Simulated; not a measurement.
# SnRb2I6, PBE: a self-consistent calculation at fixed positions

Program: an electronic-structure code (development build), plane waves with its own PAW datasets. The cell is a slab in vacuum. It was generated, and needn't be a real material.

## Input

Lengths are in Å, energies in eV and positions fractional. Keys for the starting density, mixing and convergence are left out.

```yaml
crystal:
  lattice:
    - [8.39764, 0.0, 0.0]
    - [-0.054351, -8.329501, 0.0]
    - [0.0, 0.0, 15.206561]
  atoms:
    - { symbol: Sn, position: [0.358511, 0.602943, 0.300917] }
    - { symbol: Rb, position: [0.41391, 0.109752, 0.107438] }
    - { symbol: Rb, position: [0.907269, 0.601002, 0.106448] }
    - { symbol: I, position: [0.61185, 0.853438, 0.295836] }
    - { symbol: I, position: [0.657978, 0.362571, 0.296604] }
    - { symbol: I, position: [0.132589, 0.383805, 0.288557] }
    - { symbol: I, position: [0.119953, 0.873801, 0.295952] }
    - { symbol: I, position: [0.874275, 0.128109, 0.088827] }
    - { symbol: I, position: [0.365534, 0.61008, 0.090635] }
kpoints:
  mp_grid: { grid: [2, 2, 1], shift: [0.5, 0.5, 0.0] }
magnetization:
  spin_polarized: false
scf:
  occupations: { method: fermi_dirac }
  lower_state_search: "off"
hamiltonian:
  pseudopotentials: { kind: paw }
  xc: pbe
basis:
  ecutwfc: 420
```

## Result

- Free energy: -57642.4629 eV per cell, -6404.7181 eV per atom (its zero depends on the PAW datasets)
- Energy extrapolated to zero smearing: -57642.4062 eV per cell
- Valence electrons: 134
- k-points at the start of the run: 2
- Spin: not polarised

Electrons near each atom are the smooth valence density's integral over a sphere (radii in Å: Sn 1.40, Rb 1.40, I 1.40). The spheres may overlap, only waves up to 11 Å⁻¹ are summed, and the values aren't ionic charges.

| Atom | Electrons |
|---|---|
| Sn 1 | 12.00 |
| Rb 2 | 7.42 |
| Rb 3 | 7.42 |
| I 4 | 15.01 |
| I 5 | 15.01 |
| I 6 | 15.09 |
| I 7 | 15.03 |
| I 8 | 15.05 |
| I 9 | 15.07 |

Long-wave Fourier components of the smooth valence density, as its integral over the cell times exp(-iG·r), in electrons:

| h k l | d, Å | Re | Im |
|---|---|---|---|
| 0 0 1 | 15.207 | 18.9 | -105 |
| 1 0 0 | 8.398 | -6.04 | -9.07 |
| 0 1 0 | 8.329 | -12.8 | 7.23 |
| 0 0 2 | 7.603 | -45.9 | -2.93 |
| 1 0 1 | 7.351 | -5.54 | 7.82 |
| 1 0 -1 | 7.351 | 11.6 | -3.87 |
| 0 1 1 | 7.305 | 9.21 | 7.07 |
| 0 1 -1 | 7.305 | -5.58 | -16.1 |
| 1 -1 0 | 5.933 | -7.32 | 28.5 |
| 1 1 0 | 5.894 | 27.2 | 3.23 |
| 1 0 2 | 5.636 | 8.36 | 2.45 |
| 1 0 -2 | 5.636 | 1.33 | 11.8 |
| 0 1 2 | 5.616 | 1.81 | -11.0 |
| 0 1 -2 | 5.616 | 15.3 | -3.03 |

This state isn't known to be the ground state.
